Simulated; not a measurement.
# VNaCs2Cl6, PBE +U: a self-consistent calculation at fixed positions

Program: an electronic-structure code (development build), plane waves with its own PAW datasets. The cell is a known structure type with other elements put in, at an estimated volume. It was generated, and needn't be a real material.

## Input

Lengths are in Å, energies in eV and positions fractional. Keys for the starting density, mixing and convergence are left out.

```yaml
crystal:
  lattice:
    - [0.0, 5.09674877, 5.09674877]
    - [5.09674877, 0.0, 5.09674877]
    - [5.09674877, 5.09674877, 0.0]
  atoms:
    - { symbol: V, position: [0.0, 0.0, 0.0], spin: 2.0 }
    - { symbol: Na, position: [0.5, 0.5, 0.5] }
    - { symbol: Cs, position: [0.25, 0.25, 0.25] }
    - { symbol: Cs, position: [0.75, 0.75, 0.75] }
    - { symbol: Cl, position: [0.767817792, 0.232182208, 0.232182208] }
    - { symbol: Cl, position: [0.232182208, 0.767817792, 0.767817792] }
    - { symbol: Cl, position: [0.232182208, 0.767817792, 0.232182208] }
    - { symbol: Cl, position: [0.767817792, 0.232182208, 0.767817792] }
    - { symbol: Cl, position: [0.232182208, 0.232182208, 0.767817792] }
    - { symbol: Cl, position: [0.767817792, 0.767817792, 0.232182208] }
kpoints:
  mp_grid: { grid: [3, 3, 3], shift: [0.0, 0.0, 0.0] }
magnetization:
  spin_polarized: true
scf:
  occupations: { method: fermi_dirac }
hamiltonian:
  pseudopotentials: { kind: paw }
  xc: pbe
  hubbard:
    projectors: all-electron-ortho-atomic
    sites: [{ species: V, l: d, u_eff: 2.77 }]
basis:
  ecutwfc: 420
```

## Result

- Free energy: -22232.6651 eV per cell, -2223.2665 eV per atom (its zero depends on the PAW datasets)
- Energy extrapolated to zero smearing: -22232.6650 eV per cell
- Valence electrons: 82
- k-points at the start of the run: 14 (the crystal's symmetry wasn't imposed)
- Spin: collinear
- Total spin moment of the cell: about 2.0 μB

Electrons near each atom are the smooth valence density's integral over a sphere (radii in Å: V 1.40, Na 1.40, Cs 1.40, Cl 1.28). The spheres may overlap, only waves up to 11 Å⁻¹ are summed, and the values aren't ionic charges. The spin moments are the program's own, from other spheres that don't overlap.

| Atom | Electrons | Spin moment, μB |
|---|---|---|
| V 1 | 12.14 | 1.73 |
| Na 2 | 8.29 | 0.00 |
| Cs 3 | 6.69 | 0.00 |
| Cs 4 | 6.69 | 0.00 |
| Cl 5 | 6.27 | -0.01 |
| Cl 6 | 6.27 | -0.01 |
| Cl 7 | 6.27 | -0.01 |
| Cl 8 | 6.27 | -0.01 |
| Cl 9 | 6.27 | -0.01 |
| Cl 10 | 6.27 | -0.01 |

Eigenvalues of the Hubbard occupation matrices (spin up; spin down):

- V 1 3d: 0.13 0.30 0.30 0.99 0.99; 0.07 0.07 0.09 0.24 0.24

Long-wave Fourier components of the smooth valence density, as its integral over the cell times exp(-iG·r), in electrons:

| h k l | d, Å | Re | Im |
|---|---|---|---|
| 0 0 1 | 5.885 | 7.12 | 0.00 |
| 0 1 0 | 5.885 | 7.13 | 0.00 |
| 1 0 0 | 5.885 | 7.12 | 0.00 |
| 1 1 1 | 5.885 | 7.12 | 0.00 |
| 0 1 1 | 5.097 | 18.1 | 0.00 |
| 1 0 1 | 5.097 | 18.1 | 0.00 |
| 1 1 0 | 5.097 | 18.1 | 0.00 |
| 0 1 -1 | 3.604 | 16.0 | 0.00 |
| 1 0 -1 | 3.604 | 16.0 | 0.00 |
| 1 1 2 | 3.604 | 16.0 | 0.00 |
| 1 -1 0 | 3.604 | 16.0 | 0.00 |
| 1 2 1 | 3.604 | 16.0 | 0.00 |
| 2 1 1 | 3.604 | 16.0 | 0.00 |
| 0 1 2 | 3.074 | 0.81 | 0.00 |

This state isn't known to be the ground state.
